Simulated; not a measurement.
# Ge2Te2Zr2Bi2IO4Lu, a composed functional: a self-consistent calculation at fixed positions

Program: an electronic-structure code (development build), plane waves with its own PAW datasets. The cell is a stack of two films. It was generated, and needn't be a real material.

## Input

Lengths are in Å, energies in eV and positions fractional. Keys for the starting density, mixing and convergence are left out.

```yaml
crystal:
  lattice:
    - [3.816978, 0.050478, -0.000162]
    - [0.050478, 3.817902, -0.009752]
    - [-0.000782, -0.047184, 18.746833]
  atoms:
    - { symbol: Ge, position: [0.302082, 0.678018, 0.228979] }
    - { symbol: Ge, position: [0.775553, 0.144141, 0.234169] }
    - { symbol: Te, position: [0.761547, 0.699467, 0.055434] }
    - { symbol: Te, position: [0.219696, 0.171745, 0.404222] }
    - { symbol: Zr, position: [0.754806, 0.711793, 0.340345] }
    - { symbol: Zr, position: [0.256395, 0.212258, 0.111101] }
    - { symbol: Bi, position: [0.787767, 0.805981, 0.545867] }
    - { symbol: Bi, position: [0.818816, 0.828172, 0.80968] }
    - { symbol: I, position: [0.312584, 0.277976, 0.930566] }
    - { symbol: O, position: [0.840675, 0.278411, 0.607706] }
    - { symbol: O, position: [0.327051, 0.847045, 0.610364] }
    - { symbol: O, position: [0.832596, 0.283518, 0.752646] }
    - { symbol: O, position: [0.295854, 0.778452, 0.753243] }
    - { symbol: Lu, position: [0.317409, 0.335052, 0.677969] }
kpoints:
  mp_grid: { grid: [5, 5, 1], shift: [0.5, 0.0, 0.0] }
magnetization:
  spin_polarized: false
scf:
  occupations: { method: fermi_dirac }
  lower_state_search: "off"
hamiltonian:
  pseudopotentials: { kind: paw }
  xc: { exchange: r2scan, correlation: pbe }
basis:
  ecutwfc: 500
```

## Result

- Free energy: -80354.4514 eV per cell, -5739.6037 eV per atom (its zero depends on the PAW datasets)
- Energy extrapolated to zero smearing: -80354.4238 eV per cell
- Valence electrons: 180
- k-points at the start of the run: 13
- Spin: not polarised

Electrons near each atom are the smooth valence density's integral over a sphere (radii in Å: Ge 1.40, Te 1.40, Zr 1.40, Bi 1.40, I 1.40, O 0.95, Lu 1.40). The spheres may overlap, only waves up to 11 Å⁻¹ are summed, and the values aren't ionic charges.

| Atom | Electrons |
|---|---|
| Ge 1 | 13.15 |
| Ge 2 | 13.18 |
| Te 3 | 14.31 |
| Te 4 | 14.32 |
| Zr 5 | 10.09 |
| Zr 6 | 9.93 |
| Bi 7 | 12.73 |
| Bi 8 | 12.85 |
| I 9 | 15.14 |
| O 10 | 5.76 |
| O 11 | 5.77 |
| O 12 | 5.80 |
| O 13 | 5.80 |
| Lu 14 | 22.96 |

Long-wave Fourier components of the smooth valence density, as its integral over the cell times exp(-iG·r), in electrons:

| h k l | d, Å | Re | Im |
|---|---|---|---|
| 0 0 1 | 18.747 | -5.59 | 7.40 |
| 0 0 2 | 9.373 | -24.2 | -18.1 |
| 0 0 3 | 6.249 | 17.5 | 0.91 |
| 0 0 4 | 4.687 | -0.93 | 4.55 |
| 0 1 0 | 3.817 | 1.54 | -9.77 |
| 1 0 0 | 3.816 | -3.66 | -10.8 |
| 0 0 5 | 3.749 | 8.50 | -9.45 |
| 0 1 -1 | 3.744 | -16.7 | 7.96 |
| 1 0 1 | 3.739 | 6.73 | -1.40 |
| 1 0 -1 | 3.739 | -13.3 | 4.99 |
| 0 1 1 | 3.736 | 4.68 | -5.77 |
| 0 1 -2 | 3.541 | 5.25 | -5.99 |
| 1 0 2 | 3.534 | -0.47 | 11.6 |
| 1 0 -2 | 3.534 | 6.32 | -0.88 |

This state isn't known to be the ground state.
